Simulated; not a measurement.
# La4Pd4Pb2, r2SCAN: a self-consistent calculation at fixed positions

Program: an electronic-structure code (development build), plane waves with its own PAW datasets. The cell is a known structure type with other elements put in, at an estimated volume. It was generated, and needn't be a real material.

## Input

Lengths are in Å, energies in eV and positions fractional. Keys for the starting density, mixing and convergence are left out.

```yaml
crystal:
  lattice:
    - [8.06643, 0.0, 0.0]
    - [0.0, 8.06643, 0.0]
    - [0.0, 0.0, 3.942571]
  atoms:
    - { symbol: La, position: [0.1773, 0.6773, 0.5] }
    - { symbol: La, position: [0.3227, 0.1773, 0.5] }
    - { symbol: La, position: [0.8227, 0.3227, 0.5] }
    - { symbol: La, position: [0.6773, 0.8227, 0.5] }
    - { symbol: Pd, position: [0.376, 0.876, 0.0] }
    - { symbol: Pd, position: [0.124, 0.376, 0.0] }
    - { symbol: Pd, position: [0.624, 0.124, 0.0] }
    - { symbol: Pd, position: [0.876, 0.624, 0.0] }
    - { symbol: Pb, position: [0.0, 0.0, 0.0] }
    - { symbol: Pb, position: [0.5, 0.5, 0.0] }
kpoints:
  mp_grid: { grid: [3, 3, 5], shift: [0.5, 0.5, 0.5] }
magnetization:
  spin_polarized: false
scf:
  occupations: { method: fermi_dirac }
  lower_state_search: "off"
hamiltonian:
  pseudopotentials: { kind: paw }
  xc: r2scan
basis:
  ecutwfc: 500
```

## Result

- Free energy: -76852.6585 eV per cell, -7685.2659 eV per atom (its zero depends on the PAW datasets)
- Energy extrapolated to zero smearing: -76852.5753 eV per cell
- Valence electrons: 144
- k-points at the start of the run: 9
- Spin: not polarised

Electrons near each atom are the smooth valence density's integral over a sphere (radii in Å: La 1.40, Pd 1.40, Pb 1.40). The spheres may overlap, only waves up to 11 Å⁻¹ are summed, and the values aren't ionic charges.

| Atom | Electrons |
|---|---|
| La 1 | 8.19 |
| La 2 | 8.19 |
| La 3 | 8.19 |
| La 4 | 8.19 |
| Pd 5 | 17.35 |
| Pd 6 | 17.35 |
| Pd 7 | 17.35 |
| Pd 8 | 17.35 |
| Pb 9 | 12.08 |
| Pb 10 | 12.08 |

Long-wave Fourier components of the smooth valence density, as its integral over the cell times exp(-iG·r), in electrons:

| h k l | d, Å | Re | Im |
|---|---|---|---|
| 1 1 0 | 5.704 | -15.3 | 0.00 |
| 1 -1 0 | 5.704 | -15.3 | 0.00 |
| 0 2 0 | 4.033 | 5.53 | 0.00 |
| 2 0 0 | 4.033 | 5.53 | 0.00 |
| 0 0 1 | 3.943 | 51.7 | 0.00 |
| 1 2 0 | 3.607 | 22.5 | 0.00 |
| 1 -2 0 | 3.607 | -22.5 | 0.00 |
| 2 1 0 | 3.607 | -22.5 | 0.00 |
| 2 -1 0 | 3.607 | 22.5 | 0.00 |
| 1 1 1 | 3.243 | -5.39 | 0.00 |
| 1 1 -1 | 3.243 | -5.39 | 0.00 |
| 1 -1 1 | 3.243 | -5.39 | 0.00 |
| 1 -1 -1 | 3.243 | -5.39 | 0.00 |
| 2 2 0 | 2.852 | 19.7 | 0.00 |

This state isn't known to be the ground state.
